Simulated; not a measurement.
# Mg8F15N, PBE: a self-consistent calculation at fixed positions

Program: an electronic-structure code (development build), plane waves with its own PAW datasets. The cell is a crystal's, with a point defect. It was generated, and needn't be a real material.

## Input

Lengths are in Å, energies in eV and positions fractional. Keys for the starting density, mixing and convergence are left out.

```yaml
crystal:
  lattice:
    - [4.63567546, 4.63567546, 0.0]
    - [-4.63567546, 4.63567546, 0.0]
    - [0.0, 0.0, 6.1190916]
  atoms:
    - { symbol: Mg, position: [0.0, 0.0, 0.0] }
    - { symbol: Mg, position: [0.0, 0.0, 0.5] }
    - { symbol: Mg, position: [0.5, 0.5, 0.0] }
    - { symbol: Mg, position: [0.5, 0.5, 0.5] }
    - { symbol: Mg, position: [0.5, 0.0, 0.25] }
    - { symbol: Mg, position: [0.5, 0.0, 0.75] }
    - { symbol: Mg, position: [0.0, 0.5, 0.25] }
    - { symbol: Mg, position: [0.0, 0.5, 0.75] }
    - { symbol: F, position: [0.304, 0.0, 0.0] }
    - { symbol: F, position: [0.304, 0.0, 0.5] }
    - { symbol: F, position: [0.804, 0.5, 0.0] }
    - { symbol: F, position: [0.804, 0.5, 0.5] }
    - { symbol: F, position: [0.696, 0.0, 0.0] }
    - { symbol: F, position: [0.696, 0.0, 0.5] }
    - { symbol: F, position: [0.196, 0.5, 0.0] }
    - { symbol: F, position: [0.196, 0.5, 0.5] }
    - { symbol: F, position: [0.5, 0.696, 0.25] }
    - { symbol: F, position: [0.5, 0.696, 0.75] }
    - { symbol: F, position: [0.0, 0.196, 0.25] }
    - { symbol: F, position: [0.0, 0.196, 0.75] }
    - { symbol: F, position: [0.5, 0.304, 0.25] }
    - { symbol: F, position: [0.5, 0.304, 0.75] }
    - { symbol: F, position: [0.0, 0.804, 0.25] }
    - { symbol: "N", position: [0.0, 0.804, 0.75], spin: 2.0 }
kpoints:
  mp_grid: { grid: [3, 3, 3], shift: [0.5, 0.5, 0.0] }
magnetization:
  spin_polarized: true
scf:
  occupations: { method: gaussian, width: 0.0165 }
hamiltonian:
  pseudopotentials: { kind: paw }
  xc: pbe
basis:
  ecutwfc: 420
```

## Result

- Free energy: -27933.7324 eV per cell, -1163.9055 eV per atom (its zero depends on the PAW datasets)
- Energy extrapolated to zero smearing: -27933.7324 eV per cell
- Valence electrons: 190
- k-points at the start of the run: 8
- Spin: collinear
- Total spin moment of the cell: about 2.0 μB

Electrons near each atom are the smooth valence density's integral over a sphere (radii in Å: Mg 1.40, F 0.96, N 1.02). The spheres may overlap, only waves up to 11 Å⁻¹ are summed, and the values aren't ionic charges. The spin moments are the program's own, from other spheres that don't overlap.

| Atom | Electrons | Spin moment, μB |
|---|---|---|
| Mg 1 | 9.93 | 0.01 |
| Mg 2 | 9.93 | 0.01 |
| Mg 3 | 9.85 | 0.00 |
| Mg 4 | 9.85 | 0.00 |
| Mg 5 | 9.85 | 0.00 |
| Mg 6 | 9.85 | 0.00 |
| Mg 7 | 9.85 | 0.00 |
| Mg 8 | 9.99 | 0.00 |
| F 9 | 6.78 | 0.01 |
| F 10 | 6.78 | 0.01 |
| F 11 | 6.78 | 0.01 |
| F 12 | 6.78 | 0.01 |
| F 13 | 6.78 | 0.01 |
| F 14 | 6.78 | 0.01 |
| F 15 | 6.78 | 0.01 |
| F 16 | 6.78 | 0.01 |
| F 17 | 6.78 | 0.00 |
| F 18 | 6.78 | 0.00 |
| F 19 | 6.78 | 0.00 |
| F 20 | 6.78 | 0.00 |
| F 21 | 6.78 | 0.00 |
| F 22 | 6.78 | 0.00 |
| F 23 | 6.78 | 0.02 |
| N 24 | 4.57 | 1.32 |

Long-wave Fourier components of the smooth valence density, as its integral over the cell times exp(-iG·r), in electrons:

| h k l | d, Å | Re | Im |
|---|---|---|---|
| 1 0 0 | 6.556 | -2.01 | 0.00 |
| 0 1 0 | 6.556 | -0.72 | -1.99 |
| 0 0 1 | 6.119 | 0.00 | -2.02 |
| 1 -1 0 | 4.636 | -0.71 | 2.01 |
| 1 1 0 | 4.636 | -0.71 | -2.01 |
| 0 1 1 | 4.473 | 2.01 | -0.71 |
| 0 1 -1 | 4.473 | -2.01 | 0.71 |
| 1 0 1 | 4.473 | 0.00 | -2.03 |
| 1 0 -1 | 4.473 | 0.00 | 2.03 |
| 1 -1 1 | 3.695 | -2.00 | -0.72 |
| 1 -1 -1 | 3.695 | 2.00 | 0.72 |
| 1 1 1 | 3.695 | 2.00 | -0.72 |
| 1 1 -1 | 3.695 | -2.00 | 0.72 |
| 2 0 0 | 3.278 | 66.7 | 0.00 |

This state isn't known to be the ground state.
